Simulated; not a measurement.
# S, PBE: a self-consistent calculation at fixed positions

Program: an electronic-structure code (development build), plane waves with its own PAW datasets. The system is an isolated atom, molecule or cluster in a periodic box.

## Input

Lengths are in Å, energies in eV and positions fractional. Keys for the starting density, mixing and convergence are left out.

```yaml
crystal:
  lattice:
    - [5.916934, 0.0, 0.0]
    - [0.0, 8.166199, 0.0]
    - [0.0, 0.0, 6.444666]
  atoms:
    - { symbol: S, position: [0.521106, 0.738827, 0.923855] }
kpoints:
  mp_grid: { grid: [1, 1, 1], shift: [0.0, 0.0, 0.0] }
magnetization:
  spin_polarized: false
scf:
  occupations: { method: fermi_dirac }
  lower_state_search: "off"
hamiltonian:
  pseudopotentials: { kind: paw }
  xc: pbe
basis:
  ecutwfc: 420
```

## Result

- Free energy: -898.2962 eV per cell, -898.2962 eV per atom (its zero depends on the PAW datasets)
- Energy extrapolated to zero smearing: -898.1053 eV per cell
- Valence electrons: 6
- k-points at the start of the run: 1
- Spin: not polarised

Electrons near each atom are the smooth valence density's integral over a sphere (radii in Å: S 1.32). The spheres may overlap, only waves up to 11 Å⁻¹ are summed, and the values aren't ionic charges.

| Atom | Electrons |
|---|---|
| S 1 | 4.70 |

Long-wave Fourier components of the smooth valence density, as its integral over the cell times exp(-iG·r), in electrons:

| h k l | d, Å | Re | Im |
|---|---|---|---|
| 0 1 0 | 8.166 | -0.37 | 5.28 |
| 0 0 1 | 6.445 | 4.37 | 2.27 |
| 1 0 0 | 5.917 | -4.72 | 0.63 |
| 0 1 1 | 5.059 | -2.27 | 3.72 |
| 0 1 -1 | 5.059 | 1.73 | 4.00 |
| 1 1 0 | 4.791 | -0.26 | -4.21 |
| 1 -1 0 | 4.791 | 0.85 | 4.13 |
| 1 0 1 | 4.359 | -3.70 | -1.33 |
| 1 0 -1 | 4.359 | -3.22 | 2.25 |
| 0 2 0 | 4.083 | -3.64 | -0.52 |
| 1 1 1 | 3.845 | 1.41 | -3.19 |
| 1 1 -1 | 3.845 | -1.80 | -2.99 |
| 1 -1 1 | 3.845 | -0.95 | 3.36 |
| 1 -1 -1 | 3.845 | 2.20 | 2.71 |

This state isn't known to be the ground state.
